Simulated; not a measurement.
# TmPt5, r2SCAN: a self-consistent calculation at fixed positions

Program: an electronic-structure code (development build), plane waves with its own PAW datasets. The cell is a known structure type with other elements put in, then strained and with its atoms displaced. It was generated, and needn't be a real material.

## Input

Lengths are in Å, energies in eV and positions fractional. Keys for the starting density, mixing and convergence are left out.

```yaml
crystal:
  lattice:
    - [-0.020496, 3.54007, 3.480033]
    - [3.402544, 0.133529, 3.326008]
    - [3.503635, 3.487136, 0.032438]
  atoms:
    - { symbol: Tm, position: [0.992609, 0.986017, 0.018773] }
    - { symbol: Pt, position: [0.607116, 0.63155, 0.625475] }
    - { symbol: Pt, position: [0.121838, 0.631656, 0.632756] }
    - { symbol: Pt, position: [0.640862, 0.614761, 0.122785] }
    - { symbol: Pt, position: [0.644703, 0.130517, 0.602749] }
    - { symbol: Pt, position: [0.263145, 0.249605, 0.264443] }
kpoints:
  mp_grid: { grid: [5, 5, 5], shift: [0.5, 0.5, 0.5] }
magnetization:
  spin_polarized: false
scf:
  occupations: { method: fermi_dirac }
  lower_state_search: standard
hamiltonian:
  pseudopotentials: { kind: paw }
  xc: r2scan
basis:
  ecutwfc: 500
```

## Result

- Free energy: -75603.2466 eV per cell, -12600.5411 eV per atom (its zero depends on the PAW datasets)
- Energy extrapolated to zero smearing: -75603.0599 eV per cell
- Valence electrons: 113
- k-points at the start of the run: 63
- Spin: not polarised

Electrons near each atom are the smooth valence density's integral over a sphere (radii in Å: Tm 1.40, Pt 1.40). The spheres may overlap, only waves up to 11 Å⁻¹ are summed, and the values aren't ionic charges.

| Atom | Electrons |
|---|---|
| Tm 1 | 21.38 |
| Pt 2 | 18.02 |
| Pt 3 | 17.97 |
| Pt 4 | 18.08 |
| Pt 5 | 18.23 |
| Pt 6 | 17.27 |

Long-wave Fourier components of the smooth valence density, as its integral over the cell times exp(-iG·r), in electrons:

| h k l | d, Å | Re | Im |
|---|---|---|---|
| 1 0 0 | 4.051 | -0.46 | 7.49 |
| 1 1 1 | 4.017 | -0.10 | -3.66 |
| 0 0 1 | 3.965 | -2.61 | 2.57 |
| 0 1 0 | 3.812 | -0.72 | 6.71 |
| 0 1 1 | 3.461 | 0.93 | 0.52 |
| 1 0 1 | 3.442 | 7.82 | 0.92 |
| 1 1 0 | 3.381 | 7.24 | 3.12 |
| 2 1 1 | 2.482 | 22.4 | -4.85 |
| 1 1 2 | 2.471 | 22.1 | -4.19 |
| 1 0 -1 | 2.464 | 22.0 | 1.44 |
| 1 -1 0 | 2.411 | 21.8 | -1.16 |
| 1 2 1 | 2.376 | 21.5 | -0.38 |
| 0 1 -1 | 2.348 | 21.2 | 4.25 |
| 2 1 2 | 2.113 | 19.4 | -17.3 |

This state isn't known to be the ground state.
